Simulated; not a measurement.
# Ti4C4O12, PBE +U: a self-consistent calculation at fixed positions

Program: an electronic-structure code (development build), plane waves with its own PAW datasets. The cell is a known structure type with other elements put in, at an estimated volume. It was generated, and needn't be a real material.

## Input

Lengths are in Å, energies in eV and positions fractional. Keys for the starting density, mixing and convergence are left out.

```yaml
crystal:
  lattice:
    - [8.79379269, 0.0, 0.0]
    - [-2.19844768, 3.80782486, 0.0]
    - [-2.19844768, 1.26927462, 4.22026185]
  atoms:
    - { symbol: Ti, position: [0.0, 0.0, 0.0], spin: 1.0 }
    - { symbol: Ti, position: [0.5, 0.0, 0.0], spin: -1.0 }
    - { symbol: Ti, position: [0.25, 0.5, 0.5], spin: 1.0 }
    - { symbol: Ti, position: [0.75, 0.5, 0.5], spin: -1.0 }
    - { symbol: C, position: [0.125, 0.75, 0.75], spin: 0.0 }
    - { symbol: C, position: [0.625, 0.75, 0.75], spin: 0.0 }
    - { symbol: C, position: [0.375, 0.25, 0.25], spin: 0.0 }
    - { symbol: C, position: [0.875, 0.25, 0.25], spin: 0.0 }
    - { symbol: O, position: [0.2693, 0.75, 0.75], spin: 0.0 }
    - { symbol: O, position: [0.7693, 0.75, 0.75], spin: 0.0 }
    - { symbol: O, position: [0.125, 0.0386, 0.75], spin: 0.0 }
    - { symbol: O, position: [0.625, 0.0386, 0.75], spin: 0.0 }
    - { symbol: O, position: [0.4807, 0.4614, 0.75], spin: 0.0 }
    - { symbol: O, position: [0.9807, 0.4614, 0.75], spin: 0.0 }
    - { symbol: O, position: [0.2307, 0.25, 0.25], spin: 0.0 }
    - { symbol: O, position: [0.7307, 0.25, 0.25], spin: 0.0 }
    - { symbol: O, position: [0.375, 0.9614, 0.25], spin: 0.0 }
    - { symbol: O, position: [0.875, 0.9614, 0.25], spin: 0.0 }
    - { symbol: O, position: [0.0193, 0.5386, 0.25], spin: 0.0 }
    - { symbol: O, position: [0.5193, 0.5386, 0.25], spin: 0.0 }
kpoints:
  mp_grid: { grid: [3, 5, 4], shift: [0.5, 0.0, 0.5] }
magnetization:
  spin_polarized: true
scf:
  occupations: { method: fermi_dirac }
hamiltonian:
  pseudopotentials: { kind: paw }
  xc: pbe
  hubbard:
    projectors: all-electron-ortho-atomic
    sites: [{ species: Ti, l: d, u_eff: 4.3 }]
basis:
  ecutwfc: 420
```

## Result

- Free energy: -17790.6327 eV per cell, -889.5316 eV per atom (its zero depends on the PAW datasets)
- Energy extrapolated to zero smearing: -17790.6165 eV per cell
- Valence electrons: 136
- k-points at the start of the run: 30
- Spin: collinear
- Total spin moment of the cell: about 0.0 μB

Electrons near each atom are the smooth valence density's integral over a sphere (radii in Å: Ti 1.40, C 1.06, O 0.95). The spheres may overlap, only waves up to 11 Å⁻¹ are summed, and the values aren't ionic charges. The spin moments are the program's own, from other spheres that don't overlap.

| Atom | Electrons | Spin moment, μB |
|---|---|---|
| Ti 1 | 12.95 | 1.06 |
| Ti 2 | 12.95 | -1.06 |
| Ti 3 | 12.95 | 1.06 |
| Ti 4 | 12.95 | -1.06 |
| C 5 | 6.26 | 0.03 |
| C 6 | 6.26 | -0.03 |
| C 7 | 6.27 | 0.00 |
| C 8 | 6.27 | 0.00 |
| O 9 | 6.21 | 0.01 |
| O 10 | 6.21 | -0.01 |
| O 11 | 6.22 | -0.01 |
| O 12 | 6.22 | 0.01 |
| O 13 | 6.21 | -0.01 |
| O 14 | 6.21 | 0.01 |
| O 15 | 6.21 | -0.02 |
| O 16 | 6.21 | 0.02 |
| O 17 | 6.22 | 0.00 |
| O 18 | 6.22 | 0.00 |
| O 19 | 6.21 | -0.02 |
| O 20 | 6.21 | 0.02 |

Long-wave Fourier components of the smooth valence density, as its integral over the cell times exp(-iG·r), in electrons:

| h k l | d, Å | Re | Im |
|---|---|---|---|
| 0 1 0 | 3.647 | -0.06 | 0.00 |
| 2 -1 -1 | 3.647 | 0.06 | 0.00 |
| 0 1 1 | 3.263 | 12.9 | 0.00 |
| 2 -1 0 | 3.263 | 13.0 | 0.00 |
| 2 0 -1 | 3.263 | 13.0 | 0.00 |
| 2 0 1 | 2.434 | 39.4 | 0.00 |
| 0 1 -1 | 2.434 | 39.3 | 0.00 |
| 2 -1 -2 | 2.434 | 39.3 | 0.00 |
| 2 -2 -1 | 2.198 | 8.21 | 0.00 |
| 2 1 0 | 2.198 | 8.44 | 0.01 |
| 4 -1 -1 | 2.198 | 8.44 | -0.01 |
| 0 0 2 | 2.110 | -23.1 | 0.00 |
| 2 -1 1 | 2.108 | 0.03 | 0.00 |
| 2 1 1 | 1.950 | 28.8 | -0.01 |

This state isn't known to be the ground state.
